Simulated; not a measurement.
# K2TmAlF6, PBE: a self-consistent calculation at fixed positions

Program: an electronic-structure code (development build), plane waves with its own PAW datasets. The cell is disordered. It was generated, and needn't be a real material.

## Input

Lengths are in Å, energies in eV and positions fractional. Keys for the starting density, mixing and convergence are left out.

```yaml
crystal:
  lattice:
    - [4.87252, -0.857155, -0.05844]
    - [-0.821961, 5.097083, -0.887027]
    - [0.103101, 0.799619, 5.529267]
  atoms:
    - { symbol: K, position: [0.878749, 0.557919, 0.878611] }
    - { symbol: K, position: [0.009897, 0.905515, 0.381579] }
    - { symbol: Tm, position: [0.377219, 0.519448, 0.494117] }
    - { symbol: Al, position: [0.599041, 0.129664, 0.208561] }
    - { symbol: F, position: [0.428689, 0.389525, 0.090151] }
    - { symbol: F, position: [0.024172, 0.196141, 0.723054] }
    - { symbol: F, position: [0.109508, 0.211883, 0.048205] }
    - { symbol: F, position: [0.287037, 0.143758, 0.838811] }
    - { symbol: F, position: [0.676968, 0.14465, 0.559014] }
    - { symbol: F, position: [0.385809, 0.645896, 0.983104] }
kpoints:
  mp_grid: { grid: [4, 4, 3], shift: [0.0, 0.0, 0.0] }
magnetization:
  spin_polarized: false
scf:
  occupations: { method: fermi_dirac }
  lower_state_search: "off"
hamiltonian:
  pseudopotentials: { kind: paw }
  xc: pbe
basis:
  ecutwfc: 420
```

## Result

- Free energy: -21358.8896 eV per cell, -2135.8890 eV per atom (its zero depends on the PAW datasets)
- Energy extrapolated to zero smearing: -21358.6679 eV per cell
- Valence electrons: 86
- k-points at the start of the run: 26
- Spin: not polarised

Electrons near each atom are the smooth valence density's integral over a sphere (radii in Å: K 1.40, Tm 1.40, Al 1.40, F 0.96). The spheres may overlap, only waves up to 11 Å⁻¹ are summed, and the values aren't ionic charges.

| Atom | Electrons |
|---|---|
| K 1 | 8.01 |
| K 2 | 8.06 |
| Tm 3 | 20.90 |
| Al 4 | 2.25 |
| F 5 | 6.96 |
| F 6 | 6.81 |
| F 7 | 6.86 |
| F 8 | 6.84 |
| F 9 | 6.69 |
| F 10 | 6.77 |

Long-wave Fourier components of the smooth valence density, as its integral over the cell times exp(-iG·r), in electrons:

| h k l | d, Å | Re | Im |
|---|---|---|---|
| 0 0 1 | 5.582 | -5.03 | 7.19 |
| 0 1 0 | 4.957 | -16.1 | -13.8 |
| 1 0 0 | 4.684 | -6.89 | -20.6 |
| 1 -1 0 | 4.133 | 23.6 | 14.8 |
| 0 1 -1 | 3.781 | -5.16 | -5.07 |
| 1 0 -1 | 3.642 | 8.47 | -6.73 |
| 0 1 1 | 3.637 | 9.12 | -3.14 |
| 1 0 1 | 3.536 | 6.01 | 2.75 |
| 1 -1 1 | 3.332 | -0.72 | -15.8 |
| 1 -1 -1 | 3.312 | -0.02 | -5.45 |
| 1 1 0 | 2.962 | 16.0 | 6.59 |
| 0 0 2 | 2.791 | 23.6 | 3.20 |
| 1 1 -1 | 2.663 | -27.0 | -9.92 |
| 1 1 1 | 2.572 | -7.83 | -25.2 |

This state isn't known to be the ground state.
